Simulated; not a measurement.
# PtGeZr, PBEsol: a self-consistent calculation at fixed positions

Program: an electronic-structure code (development build), plane waves with its own PAW datasets. The cell is a known structure type with other elements put in, then strained and with its atoms displaced. It was generated, and needn't be a real material.

## Input

Lengths are in Å, energies in eV and positions fractional. Keys for the starting density, mixing and convergence are left out.

```yaml
crystal:
  lattice:
    - [-0.010246, 2.987001, 2.957736]
    - [2.930012, 0.014816, 2.932674]
    - [2.927948, 2.959875, 0.01688]
  atoms:
    - { symbol: Pt, position: [0.528981, 0.51219, 0.498527] }
    - { symbol: Ge, position: [0.027733, 0.019227, 0.990421] }
    - { symbol: Zr, position: [0.296498, 0.254724, 0.293298] }
kpoints:
  mp_grid: { grid: [5, 5, 5], shift: [0.5, 0.0, 0.5] }
magnetization:
  spin_polarized: false
scf:
  occupations: { method: fermi_dirac }
  lower_state_search: "off"
hamiltonian:
  pseudopotentials: { kind: paw }
  xc: pbesol
basis:
  ecutwfc: 420
```

## Result

- Free energy: -20765.6959 eV per cell, -6921.8986 eV per atom (its zero depends on the PAW datasets)
- Energy extrapolated to zero smearing: -20765.6703 eV per cell
- Valence electrons: 44
- k-points at the start of the run: 63
- Spin: not polarised

Electrons near each atom are the smooth valence density's integral over a sphere (radii in Å: Pt 1.40, Ge 1.40, Zr 1.40). The spheres may overlap, only waves up to 11 Å⁻¹ are summed, and the values aren't ionic charges.

| Atom | Electrons |
|---|---|
| Pt 1 | 17.37 |
| Ge 2 | 13.39 |
| Zr 3 | 10.89 |

Long-wave Fourier components of the smooth valence density, as the integral over the cell of the density times exp(-iG·r), in electrons:

| h k l | d, Å | Re | Im |
|---|---|---|---|
| 1 0 0 | 3.425 | -3.67 | -6.18 |
| 1 1 1 | 3.409 | 2.21 | 6.20 |
| 0 1 0 | 3.387 | -1.92 | -7.10 |
| 0 0 1 | 3.384 | -3.55 | -6.01 |
| 1 0 1 | 2.966 | 15.1 | 0.28 |
| 1 1 0 | 2.937 | 13.9 | -3.65 |
| 0 1 1 | 2.934 | 14.6 | 0.47 |
| 2 1 1 | 2.102 | 15.5 | -8.59 |
| 1 -1 0 | 2.090 | 17.7 | -2.01 |
| 1 1 2 | 2.082 | 16.2 | -5.49 |
| 1 0 -1 | 2.078 | 17.4 | -3.12 |
| 1 2 1 | 2.073 | 16.2 | -6.76 |
| 0 1 -1 | 2.072 | 17.4 | -1.13 |
| 2 0 1 | 1.795 | 3.41 | 1.45 |

This state isn't known to be the ground state.
